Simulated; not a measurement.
# Cd2FP2, LDA: a self-consistent calculation at fixed positions

Program: an electronic-structure code (development build), plane waves with its own PAW datasets. The cell is a known structure type with other elements put in, at an estimated volume, with no exact symmetry. It was generated, and needn't be a real material.

## Input

Lengths are in Å, energies in eV and positions fractional. Keys for the starting density, mixing and convergence are left out.

```yaml
crystal:
  lattice:
    - [2.13469312, 3.53811379, -0.01894262]
    - [-2.05902257, 3.49442565, 0.08063804]
    - [-0.16370137, 0.05855564, 6.45399411]
  atoms:
    - { symbol: Cd, position: [0.332183, 0.317303, 0.63742] }
    - { symbol: Cd, position: [0.667613, 0.611941, 0.353606] }
    - { symbol: F, position: [0.9999, 0.984135, 0.998597] }
    - { symbol: P, position: [0.323519, 0.347613, 0.252933] }
    - { symbol: P, position: [0.687486, 0.658815, 0.772583] }
kpoints:
  mp_grid: { grid: [5, 5, 3], shift: [0.0, 0.0, 0.0] }
magnetization:
  spin_polarized: false
scf:
  occupations: { method: tetrahedron }
  lower_state_search: "off"
hamiltonian:
  pseudopotentials: { kind: paw }
  xc: lda
basis:
  ecutwfc: 420
```

## Result

- Free energy: -18477.6682 eV per cell, -3695.5336 eV per atom (its zero depends on the PAW datasets)
- Valence electrons: 57
- k-points at the start of the run: 38
- Spin: not polarised

Electrons near each atom are the smooth valence density's integral over a sphere (radii in Å: Cd 1.40, F 0.96, P 1.39). The spheres may overlap, only waves up to 11 Å⁻¹ are summed, and the values aren't ionic charges.

| Atom | Electrons |
|---|---|
| Cd 1 | 19.00 |
| Cd 2 | 19.05 |
| F 3 | 6.53 |
| P 4 | 4.47 |
| P 5 | 4.18 |

Long-wave Fourier components of the smooth valence density, as its integral over the cell times exp(-iG·r), in electrons:

| h k l | d, Å | Re | Im |
|---|---|---|---|
| 0 0 1 | 6.447 | -15.5 | -0.64 |
| 1 0 0 | 3.634 | -10.9 | 0.01 |
| 0 1 0 | 3.565 | -14.1 | -3.35 |
| 1 1 0 | 3.515 | -7.91 | -1.84 |
| 0 0 2 | 3.224 | -4.11 | 0.40 |
| 1 0 -1 | 3.212 | -1.07 | 0.37 |
| 0 1 1 | 3.190 | 29.4 | 7.88 |
| 1 0 1 | 3.122 | 29.4 | 1.24 |
| 1 1 1 | 3.111 | -3.74 | -2.98 |
| 1 1 -1 | 3.062 | 28.2 | 5.49 |
| 0 1 -1 | 3.054 | 1.96 | -0.64 |
| 0 1 2 | 2.455 | -8.71 | -3.76 |
| 1 0 -2 | 2.452 | 27.4 | -1.16 |
| 1 1 2 | 2.398 | 26.8 | 6.45 |

This state isn't known to be the ground state.
